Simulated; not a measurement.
# CdAu2, a composed functional: a self-consistent calculation at fixed positions

Program: an electronic-structure code (development build), plane waves with its own PAW datasets. The cell is a known structure type with other elements put in, then strained and with its atoms displaced. It was generated, and needn't be a real material.

## Input

Lengths are in Å, energies in eV and positions fractional. Keys for the starting density, mixing and convergence are left out.

```yaml
crystal:
  lattice:
    - [0.007444, 2.968702, 3.000035]
    - [2.975993, 0.014531, 2.992948]
    - [3.038309, 3.023931, -0.047785]
  atoms:
    - { symbol: Cd, position: [0.982222, 0.03663, 0.009786] }
    - { symbol: Au, position: [0.246096, 0.223296, 0.255006] }
    - { symbol: Au, position: [0.776995, 0.707098, 0.764649] }
kpoints:
  mp_grid: { grid: [5, 5, 5], shift: [0.0, 0.5, 0.5] }
magnetization:
  spin_polarized: false
scf:
  occupations: { method: fermi_dirac }
  lower_state_search: "off"
hamiltonian:
  pseudopotentials: { kind: paw }
  xc: { exchange: b88, correlation: lyp }
basis:
  ecutwfc: 420
```

## Result

- Free energy: -34619.9059 eV per cell, -11539.9686 eV per atom (its zero depends on the PAW datasets)
- Energy extrapolated to zero smearing: -34619.8921 eV per cell
- Valence electrons: 58
- k-points at the start of the run: 63
- Spin: not polarised

Electrons near each atom are the smooth valence density's integral over a sphere (radii in Å: Cd 1.40, Au 1.40). The spheres may overlap, only waves up to 11 Å⁻¹ are summed, and the values aren't ionic charges.

| Atom | Electrons |
|---|---|
| Cd 1 | 19.48 |
| Au 2 | 18.09 |
| Au 3 | 18.12 |

Long-wave Fourier components of the smooth valence density, as its integral over the cell times exp(-iG·r), in electrons:

| h k l | d, Å | Re | Im |
|---|---|---|---|
| 0 0 1 | 3.533 | 15.6 | -0.96 |
| 1 1 1 | 3.459 | 12.4 | -2.80 |
| 1 0 0 | 3.447 | 17.0 | 1.45 |
| 0 1 0 | 3.436 | 12.9 | -3.63 |
| 1 1 0 | 3.020 | -9.89 | -5.05 |
| 0 1 1 | 3.002 | -10.3 | -7.57 |
| 1 0 1 | 2.988 | -9.56 | 3.79 |
| 1 0 -1 | 2.149 | 25.7 | 1.56 |
| 1 1 2 | 2.143 | 25.4 | -2.03 |
| 0 1 -1 | 2.138 | 24.9 | 2.67 |
| 1 2 1 | 2.110 | 23.7 | 0.69 |
| 2 1 1 | 2.110 | 25.0 | -0.49 |
| 1 -1 0 | 2.094 | 23.6 | -1.06 |
| 1 1 -1 | 1.838 | 8.38 | -0.45 |

This state isn't known to be the ground state.
